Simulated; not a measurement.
# BrCd, r2SCAN with spin-orbit coupling: a self-consistent calculation at fixed positions

Program: an electronic-structure code (development build), plane waves with its own PAW datasets. The cell is a known structure type with other elements put in, at an estimated volume. It was generated, and needn't be a real material.

## Input

Lengths are in Å, energies in eV and positions fractional. Keys for the starting density, mixing and convergence are left out.

```yaml
crystal:
  lattice:
    - [0.0, 2.932952, 2.932952]
    - [2.932952, 0.0, 2.932952]
    - [2.932952, 2.932952, 0.0]
  atoms:
    - { symbol: Br, position: [0.5, 0.5, 0.5] }
    - { symbol: Cd, position: [0.0, 0.0, 0.0] }
kpoints:
  mp_grid: { grid: [5, 5, 5], shift: [0.0, 0.0, 0.0] }
magnetization:
  noncollinear: true
  spin_orbit: true
scf:
  occupations: { method: fermi_dirac }
hamiltonian:
  pseudopotentials: { kind: paw_fr }
  xc: r2scan
basis:
  ecutwfc: 500
```

## Result

- Free energy: -11050.1382 eV per cell, -5525.0691 eV per atom (its zero depends on the PAW datasets)
- Energy extrapolated to zero smearing: -11050.1126 eV per cell
- Valence electrons: 27
- k-points at the start of the run: 10
- Spin: spinor wavefunctions, with every site's spin moment under 0.01 μB

Electrons near each atom are the smooth valence density's integral over a sphere (radii in Å: Br 1.40, Cd 1.40). The spheres may overlap, only waves up to 11 Å⁻¹ are summed, and the values aren't ionic charges.

| Atom | Electrons |
|---|---|
| Br 1 | 6.12 |
| Cd 2 | 18.64 |

Long-wave Fourier components of the smooth valence density, as its integral over the cell times exp(-iG·r), in electrons:

| h k l | d, Å | Re | Im |
|---|---|---|---|
| 0 0 1 | 3.387 | 11.0 | 0.00 |
| 0 1 0 | 3.387 | 11.0 | 0.00 |
| 1 0 0 | 3.387 | 11.0 | 0.00 |
| 1 1 1 | 3.387 | 11.0 | 0.00 |
| 0 1 1 | 2.933 | 16.0 | 0.00 |
| 1 0 1 | 2.933 | 16.0 | 0.00 |
| 1 1 0 | 2.933 | 16.0 | 0.00 |
| 1 2 1 | 2.074 | 10.6 | 0.00 |
| 2 1 1 | 2.074 | 10.6 | 0.00 |
| 0 1 -1 | 2.074 | 10.6 | 0.00 |
| 1 0 -1 | 2.074 | 10.6 | 0.00 |
| 1 1 2 | 2.074 | 10.6 | 0.00 |
| 1 -1 0 | 2.074 | 10.6 | 0.00 |
| 0 1 2 | 1.769 | 7.58 | 0.00 |

This state isn't known to be the ground state.
